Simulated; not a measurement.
# F6CrCs2, PBE: a self-consistent calculation at fixed positions

Program: an electronic-structure code (development build), plane waves with its own PAW datasets. The cell matches entry 1541456 of the Crystallography Open Database, at 1.020 times its volume per atom.

## Input

Lengths are in Å, energies in eV and positions fractional. Keys for the starting density, mixing and convergence are left out.

```yaml
crystal:
  lattice:
    - [0.0, 4.541497, 4.541497]
    - [4.541497, 0.0, 4.541497]
    - [4.541497, 4.541497, 0.0]
  atoms:
    - { symbol: F, position: [0.808, 0.192, 0.192] }
    - { symbol: F, position: [0.192, 0.808, 0.192] }
    - { symbol: F, position: [0.192, 0.808, 0.808] }
    - { symbol: F, position: [0.808, 0.192, 0.808] }
    - { symbol: F, position: [0.192, 0.192, 0.808] }
    - { symbol: F, position: [0.808, 0.808, 0.192] }
    - { symbol: Cr, position: [0.0, 0.0, 0.0] }
    - { symbol: Cs, position: [0.25, 0.25, 0.25] }
    - { symbol: Cs, position: [0.75, 0.75, 0.75] }
kpoints:
  mp_grid: { grid: [4, 4, 4], shift: [0.0, 0.0, 0.0] }
magnetization:
  spin_polarized: false
scf:
  occupations: { method: gaussian, width: 0.0267 }
  lower_state_search: "off"
hamiltonian:
  pseudopotentials: { kind: paw }
  xc: pbe
basis:
  ecutwfc: 420
```

## Result

- Free energy: -19575.9063 eV per cell, -2175.1007 eV per atom (its zero depends on the PAW datasets)
- Energy extrapolated to zero smearing: -19575.8959 eV per cell
- Valence electrons: 74
- k-points at the start of the run: 8
- Spin: not polarised

Electrons near each atom are the smooth valence density's integral over a sphere (radii in Å: F 0.96, Cr 1.40, Cs 1.40). The spheres may overlap, only waves up to 11 Å⁻¹ are summed, and the values aren't ionic charges.

| Atom | Electrons |
|---|---|
| F 1 | 6.76 |
| F 2 | 6.76 |
| F 3 | 6.76 |
| F 4 | 6.76 |
| F 5 | 6.76 |
| F 6 | 6.76 |
| Cr 7 | 16.85 |
| Cs 8 | 6.69 |
| Cs 9 | 6.69 |

Long-wave Fourier components of the smooth valence density, as its integral over the cell times exp(-iG·r), in electrons:

| h k l | d, Å | Re | Im |
|---|---|---|---|
| 0 0 1 | 5.244 | 25.7 | 0.00 |
| 0 1 0 | 5.244 | 25.7 | 0.00 |
| 1 0 0 | 5.244 | 25.7 | 0.00 |
| 1 1 1 | 5.244 | 25.7 | 0.00 |
| 0 1 1 | 4.542 | 16.5 | 0.00 |
| 1 0 1 | 4.542 | 16.5 | 0.00 |
| 1 1 0 | 4.542 | 16.5 | 0.00 |
| 0 1 -1 | 3.211 | 10.8 | 0.00 |
| 1 0 -1 | 3.211 | 10.8 | 0.00 |
| 1 1 2 | 3.211 | 10.8 | 0.00 |
| 1 2 1 | 3.211 | 10.8 | 0.00 |
| 1 -1 0 | 3.211 | 10.8 | 0.00 |
| 2 1 1 | 3.211 | 10.8 | 0.00 |
| 0 1 2 | 2.739 | 6.78 | 0.00 |

This state isn't known to be the ground state.
